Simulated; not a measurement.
# Cl8Tl2PdHg2, a composed functional: a self-consistent calculation at fixed positions

Program: an electronic-structure code (development build), plane waves with its own PAW datasets. The cell is a slab in vacuum. It was generated, and needn't be a real material.

## Input

Lengths are in Å, energies in eV and positions fractional. Keys for the starting density, mixing and convergence are left out.

```yaml
crystal:
  lattice:
    - [6.729269, 0.0, 0.0]
    - [3.191761, -5.706979, 0.0]
    - [0.0, 0.0, 18.358204]
  atoms:
    - { symbol: Cl, position: [0.156537, 0.176717, 0.472009] }
    - { symbol: Cl, position: [0.221139, 0.240203, 0.26856] }
    - { symbol: Tl, position: [0.417609, 0.422624, 0.037687] }
    - { symbol: Tl, position: [0.718716, 0.717703, 0.199316] }
    - { symbol: Pd, position: [0.067856, 0.041967, 0.119744] }
    - { symbol: Cl, position: [0.563692, 0.566777, 0.365214] }
    - { symbol: Cl, position: [0.819013, 0.873347, 0.368312] }
    - { symbol: Hg, position: [0.345725, 0.407069, 0.413149] }
    - { symbol: Hg, position: [0.007428, 0.05825, 0.32649] }
    - { symbol: Cl, position: [0.372899, 0.93685, 0.054166] }
    - { symbol: Cl, position: [0.193001, 0.710437, 0.190089] }
    - { symbol: Cl, position: [0.734462, 0.222989, 0.185865] }
    - { symbol: Cl, position: [0.919812, 0.389295, 0.05467] }
kpoints:
  mp_grid: { grid: [3, 3, 1], shift: [0.0, 0.5, 0.0] }
magnetization:
  spin_polarized: false
scf:
  occupations: { method: fermi_dirac }
  lower_state_search: "off"
hamiltonian:
  pseudopotentials: { kind: paw }
  xc:
    exchange: { pbe: { weight: 1.0, kappa: 0.523, mu: 0.2417 } }
    correlation: { pbe: { weight: 1.0, beta: 0.0868 } }
basis:
  ecutwfc: 420
```

## Result

- Free energy: -66147.0964 eV per cell, -5088.2382 eV per atom (its zero depends on the PAW datasets)
- Energy extrapolated to zero smearing: -66147.0938 eV per cell
- Valence electrons: 140
- k-points at the start of the run: 5
- Spin: not polarised

Electrons near each atom are the smooth valence density's integral over a sphere (radii in Å: Cl 1.28, Tl 1.40, Pd 1.40, Hg 1.40). The spheres may overlap, only waves up to 11 Å⁻¹ are summed, and the values aren't ionic charges.

| Atom | Electrons |
|---|---|
| Cl 1 | 6.06 |
| Cl 2 | 6.12 |
| Tl 3 | 11.08 |
| Tl 4 | 11.10 |
| Pd 5 | 17.53 |
| Cl 6 | 6.15 |
| Cl 7 | 6.21 |
| Hg 8 | 18.39 |
| Hg 9 | 18.50 |
| Cl 10 | 6.29 |
| Cl 11 | 6.22 |
| Cl 12 | 6.22 |
| Cl 13 | 6.20 |

Long-wave Fourier components of the smooth valence density, as its integral over the cell times exp(-iG·r), in electrons:

| h k l | d, Å | Re | Im |
|---|---|---|---|
| 0 0 1 | 18.358 | 4.77 | -90.4 |
| 0 0 2 | 9.179 | -0.69 | 1.73 |
| 0 0 3 | 6.119 | 9.43 | -38.3 |
| 1 0 0 | 5.873 | 14.6 | -20.5 |
| 1 1 0 | 5.720 | 23.5 | -6.45 |
| 0 1 0 | 5.707 | 7.70 | -20.4 |
| 1 0 1 | 5.594 | -3.62 | -11.7 |
| 1 0 -1 | 5.594 | 6.44 | 22.1 |
| 1 1 1 | 5.461 | -0.36 | -33.2 |
| 1 1 -1 | 5.461 | 12.3 | 2.41 |
| 0 1 1 | 5.450 | -1.79 | -6.31 |
| 0 1 -1 | 5.450 | 11.9 | 18.7 |
| 1 0 2 | 4.947 | -11.4 | -25.5 |
| 1 0 -2 | 4.947 | -22.2 | -12.8 |

This state isn't known to be the ground state.
